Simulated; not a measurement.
# AuBe, a composed functional: a self-consistent calculation at fixed positions

Program: an electronic-structure code (development build), plane waves with its own PAW datasets. The cell is a known structure type with other elements put in, then strained and with its atoms displaced. It was generated, and needn't be a real material.

## Input

Lengths are in Å, energies in eV and positions fractional. Keys for the starting density, mixing and convergence are left out.

```yaml
crystal:
  lattice:
    - [2.981892, 0.001157, -0.000326]
    - [0.001157, 2.983331, 0.002494]
    - [-0.000326, 0.002494, 2.981951]
  atoms:
    - { symbol: Au, position: [0.992438, 0.00936, 0.998335] }
    - { symbol: Be, position: [0.501957, 0.517503, 0.486249] }
kpoints:
  mp_grid: { grid: [6, 6, 6], shift: [0.5, 0.5, 0.5] }
magnetization:
  spin_polarized: false
scf:
  occupations: { method: fermi_dirac, width: 0.0228 }
  lower_state_search: "off"
hamiltonian:
  pseudopotentials: { kind: paw }
  xc: { exchange: r2scan, correlation: pbesol }
basis:
  ecutwfc: 500
```

## Result

- Free energy: -13271.2567 eV per cell, -6635.6283 eV per atom (its zero depends on the PAW datasets)
- Energy extrapolated to zero smearing: -13271.2555 eV per cell
- Valence electrons: 21
- k-points at the start of the run: 108
- Spin: not polarised

Electrons near each atom are the smooth valence density's integral over a sphere (radii in Å: Au 1.40, Be 1.31). The spheres may overlap, only waves up to 11 Å⁻¹ are summed, and the values aren't ionic charges.

| Atom | Electrons |
|---|---|
| Au 1 | 18.03 |
| Be 2 | 1.81 |

Long-wave Fourier components of the smooth valence density, as its integral over the cell times exp(-iG·r), in electrons:

| h k l | d, Å | Re | Im |
|---|---|---|---|
| 0 1 0 | 2.983 | 11.2 | -0.62 |
| 0 0 1 | 2.982 | 11.2 | 0.07 |
| 1 0 0 | 2.982 | 11.2 | 0.57 |
| 0 1 1 | 2.111 | 7.71 | -0.37 |
| 1 1 0 | 2.110 | 7.71 | -0.09 |
| 1 0 -1 | 2.109 | 7.70 | 0.28 |
| 1 0 1 | 2.108 | 7.69 | 0.45 |
| 1 -1 0 | 2.108 | 7.66 | 0.82 |
| 0 1 -1 | 2.107 | 7.68 | -0.54 |
| 1 1 1 | 1.723 | 5.37 | -0.01 |
| 1 -1 -1 | 1.722 | 5.34 | 0.51 |
| 1 1 -1 | 1.722 | 5.36 | -0.12 |
| 1 -1 1 | 1.720 | 5.32 | 0.63 |
| 0 2 0 | 1.492 | 3.64 | -0.43 |

This state isn't known to be the ground state.
